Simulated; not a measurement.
# Ge8Mo4, r2SCAN: a self-consistent calculation at fixed positions

Program: an electronic-structure code (development build), plane waves with its own PAW datasets. The cell is strained, with displaced atoms. It was generated, and needn't be a real material.

## Input

Lengths are in Å, energies in eV and positions fractional. Keys for the starting density, mixing and convergence are left out.

```yaml
crystal:
  lattice:
    - [6.270468, -0.069345, 0.182987]
    - [-0.037728, 3.330338, 0.053229]
    - [0.247579, 0.132371, 8.617539]
  atoms:
    - { symbol: Ge, position: [0.871765, 0.238171, 0.035579] }
    - { symbol: Ge, position: [0.618473, 0.766621, 0.539878] }
    - { symbol: Ge, position: [0.360117, 0.258964, 0.466419] }
    - { symbol: Ge, position: [0.13033, 0.76356, 0.960335] }
    - { symbol: Mo, position: [0.24857, 0.253899, 0.176465] }
    - { symbol: Mo, position: [0.250401, 0.749641, 0.669468] }
    - { symbol: Mo, position: [0.763839, 0.252248, 0.328212] }
    - { symbol: Mo, position: [0.745254, 0.754889, 0.814026] }
    - { symbol: Ge, position: [0.9265, 0.238636, 0.644995] }
    - { symbol: Ge, position: [0.55846, 0.744078, 0.138587] }
    - { symbol: Ge, position: [0.427828, 0.275697, 0.859377] }
    - { symbol: Ge, position: [0.056452, 0.758018, 0.36064] }
kpoints:
  mp_grid: { grid: [3, 5, 2], shift: [0.0, 0.5, 0.0] }
magnetization:
  spin_polarized: false
scf:
  occupations: { method: fermi_dirac }
  lower_state_search: "off"
hamiltonian:
  pseudopotentials: { kind: paw }
  xc: r2scan
basis:
  ecutwfc: 500
```

## Result

- Free energy: -54293.6443 eV per cell, -4524.4704 eV per atom (its zero depends on the PAW datasets)
- Energy extrapolated to zero smearing: -54293.6150 eV per cell
- Valence electrons: 168
- k-points at the start of the run: 16
- Spin: not polarised

Electrons near each atom are the smooth valence density's integral over a sphere (radii in Å: Ge 1.40, Mo 1.40). The spheres may overlap, only waves up to 11 Å⁻¹ are summed, and the values aren't ionic charges.

| Atom | Electrons |
|---|---|
| Ge 1 | 13.47 |
| Ge 2 | 13.58 |
| Ge 3 | 13.55 |
| Ge 4 | 13.51 |
| Mo 5 | 12.96 |
| Mo 6 | 13.05 |
| Mo 7 | 12.93 |
| Mo 8 | 12.99 |
| Ge 9 | 13.39 |
| Ge 10 | 13.24 |
| Ge 11 | 13.32 |
| Ge 12 | 13.39 |

Long-wave Fourier components of the smooth valence density, as its integral over the cell times exp(-iG·r), in electrons:

| h k l | d, Å | Re | Im |
|---|---|---|---|
| 0 0 1 | 8.603 | -1.27 | 1.47 |
| 1 0 0 | 6.261 | 0.81 | -1.08 |
| 1 0 1 | 5.209 | 3.05 | -2.16 |
| 1 0 -1 | 4.927 | 4.26 | 1.10 |
| 0 0 2 | 4.302 | 7.15 | -1.14 |
| 1 0 2 | 3.646 | 0.02 | 0.34 |
| 1 0 -2 | 3.453 | -2.44 | -4.94 |
| 0 1 0 | 3.328 | 1.26 | 0.11 |
| 0 1 1 | 3.139 | -8.42 | -0.48 |
| 2 0 0 | 3.131 | -7.41 | 3.36 |
| 0 1 -1 | 3.071 | 6.30 | -0.73 |
| 2 0 1 | 2.999 | -10.5 | -2.52 |
| 1 -1 0 | 2.968 | 3.42 | 4.08 |
| 1 1 0 | 2.910 | 3.45 | 0.03 |

This state isn't known to be the ground state.
